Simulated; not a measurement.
# SbKRb2F6, r2SCAN: a self-consistent calculation at fixed positions

Program: an electronic-structure code (development build), plane waves with its own PAW datasets. The cell is a known structure type with other elements put in, at an estimated volume. It was generated, and needn't be a real material.

## Input

Lengths are in Å, energies in eV and positions fractional. Keys for the starting density, mixing and convergence are left out.

```yaml
crystal:
  lattice:
    - [0.0, 6.456805, 0.0]
    - [6.456805, 0.0, 0.0]
    - [3.228403, 3.228403, -4.575688]
  atoms:
    - { symbol: Sb, position: [0.0, 0.0, 0.0] }
    - { symbol: K, position: [0.5, 0.5, 0.0] }
    - { symbol: Rb, position: [0.75, 0.25, 0.5] }
    - { symbol: Rb, position: [0.25, 0.75, 0.5] }
    - { symbol: F, position: [0.261, 0.807, 0.0] }
    - { symbol: F, position: [0.807, 0.739, 0.0] }
    - { symbol: F, position: [0.739, 0.193, 0.0] }
    - { symbol: F, position: [0.193, 0.261, 0.0] }
    - { symbol: F, position: [0.214, 0.214, 0.572] }
    - { symbol: F, position: [0.786, 0.786, 0.428] }
kpoints:
  mp_grid: { grid: [4, 4, 4], shift: [0.0, 0.0, 0.0] }
magnetization:
  spin_polarized: false
scf:
  occupations: { method: fermi_dirac }
  lower_state_search: "off"
hamiltonian:
  pseudopotentials: { kind: paw }
  xc: r2scan
basis:
  ecutwfc: 500
```

## Result

- Free energy: -19465.1868 eV per cell, -1946.5187 eV per atom (its zero depends on the PAW datasets)
- Energy extrapolated to zero smearing: -19465.1868 eV per cell
- Valence electrons: 84
- k-points at the start of the run: 14
- Spin: not polarised

Electrons near each atom are the smooth valence density's integral over a sphere (radii in Å: Sb 1.40, K 1.40, Rb 1.40, F 0.96). The spheres may overlap, only waves up to 11 Å⁻¹ are summed, and the values aren't ionic charges.

| Atom | Electrons |
|---|---|
| Sb 1 | 13.53 |
| K 2 | 7.91 |
| Rb 3 | 7.44 |
| Rb 4 | 7.44 |
| F 5 | 6.75 |
| F 6 | 6.75 |
| F 7 | 6.75 |
| F 8 | 6.75 |
| F 9 | 6.79 |
| F 10 | 6.79 |

Long-wave Fourier components of the smooth valence density, as its integral over the cell times exp(-iG·r), in electrons:

| h k l | d, Å | Re | Im |
|---|---|---|---|
| 0 1 1 | 5.276 | 11.5 | 0.00 |
| 1 0 1 | 5.276 | 11.5 | 0.00 |
| 0 1 0 | 5.276 | 11.5 | 0.00 |
| 1 0 0 | 5.276 | 11.5 | 0.00 |
| 0 0 1 | 4.576 | 20.1 | 0.00 |
| 1 1 1 | 4.566 | 18.0 | 0.00 |
| 1 -1 0 | 4.566 | 18.0 | 0.00 |
| 1 1 2 | 3.232 | 12.9 | 0.00 |
| 1 1 0 | 3.232 | 12.9 | 0.00 |
| 1 -1 1 | 3.232 | 12.9 | 0.00 |
| 1 -1 -1 | 3.232 | 12.9 | 0.00 |
| 0 2 1 | 3.228 | 15.2 | 0.00 |
| 2 0 1 | 3.228 | 15.2 | 0.00 |
| 0 1 2 | 2.758 | -0.12 | 0.00 |

This state isn't known to be the ground state.
